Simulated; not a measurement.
# Zn13Fe, PBE: a self-consistent calculation at fixed positions

Program: an electronic-structure code (development build), plane waves with its own PAW datasets. The cell matches entry 2010723 of the Crystallography Open Database, at 1.033 times its volume per atom.

## Input

Lengths are in Å, energies in eV and positions fractional. Keys for the starting density, mixing and convergence are left out.

```yaml
crystal:
  lattice:
    - [3.671197, 3.84001, 4.077162]
    - [3.671197, -3.84001, 4.077162]
    - [3.098096, 0.0, -4.077162]
  atoms:
    - { symbol: Zn, position: [0.0, 0.0, 0.0] }
    - { symbol: Fe, position: [0.0, 0.0, 0.5] }
    - { symbol: Zn, position: [0.61406, 0.61406, 0.93392] }
    - { symbol: Zn, position: [0.38594, 0.38594, 0.06608] }
    - { symbol: Zn, position: [0.22002, 0.22002, 0.37074] }
    - { symbol: Zn, position: [0.77998, 0.77998, 0.62926] }
    - { symbol: Zn, position: [0.37112, 0.78158, 0.3187] }
    - { symbol: Zn, position: [0.21842, 0.62888, 0.6813] }
    - { symbol: Zn, position: [0.62888, 0.21842, 0.6813] }
    - { symbol: Zn, position: [0.78158, 0.37112, 0.3187] }
    - { symbol: Zn, position: [0.3544, 0.9965, 0.8023] }
    - { symbol: Zn, position: [0.0035, 0.6456, 0.1977] }
    - { symbol: Zn, position: [0.6456, 0.0035, 0.1977] }
    - { symbol: Zn, position: [0.9965, 0.3544, 0.8023] }
kpoints:
  mp_grid: { grid: [3, 3, 4], shift: [0.0, 0.0, 0.5] }
magnetization:
  spin_polarized: false
scf:
  occupations: { method: fermi_dirac }
  lower_state_search: "off"
hamiltonian:
  pseudopotentials: { kind: paw }
  xc: pbe
basis:
  ecutwfc: 420
```

## Result

- Free energy: -47628.3187 eV per cell, -3402.0228 eV per atom (its zero depends on the PAW datasets)
- Energy extrapolated to zero smearing: -47628.2491 eV per cell
- Valence electrons: 172
- k-points at the start of the run: 12
- Spin: not polarised

Electrons near each atom are the smooth valence density's integral over a sphere (radii in Å: Zn 1.40, Fe 1.40). The spheres may overlap, only waves up to 11 Å⁻¹ are summed, and the values aren't ionic charges.

| Atom | Electrons |
|---|---|
| Zn 1 | 11.37 |
| Fe 2 | 15.85 |
| Zn 3 | 11.35 |
| Zn 4 | 11.35 |
| Zn 5 | 11.25 |
| Zn 6 | 11.25 |
| Zn 7 | 11.24 |
| Zn 8 | 11.24 |
| Zn 9 | 11.24 |
| Zn 10 | 11.24 |
| Zn 11 | 11.32 |
| Zn 12 | 11.32 |
| Zn 13 | 11.32 |
| Zn 14 | 11.32 |

Long-wave Fourier components of the smooth valence density, as its integral over the cell times exp(-iG·r), in electrons:

| h k l | d, Å | Re | Im |
|---|---|---|---|
| 0 1 0 | 6.255 | 11.1 | 0.00 |
| 1 0 0 | 6.255 | 11.1 | 0.00 |
| 1 1 0 | 5.390 | 7.40 | 0.00 |
| 0 0 1 | 5.030 | -3.01 | 0.00 |
| 0 1 -1 | 4.146 | -12.8 | 0.00 |
| 1 0 -1 | 4.146 | -12.8 | 0.00 |
| 1 1 -1 | 4.077 | -8.78 | 0.00 |
| 1 -1 0 | 3.840 | 4.55 | 0.00 |
| 0 1 1 | 3.728 | -12.9 | 0.00 |
| 1 0 1 | 3.728 | -12.9 | 0.00 |
| 1 1 1 | 3.376 | -2.00 | 0.00 |
| 1 2 0 | 3.255 | 4.80 | 0.00 |
| 2 1 0 | 3.255 | 4.80 | 0.00 |
| 0 2 0 | 3.127 | 2.82 | 0.00 |

This state isn't known to be the ground state.
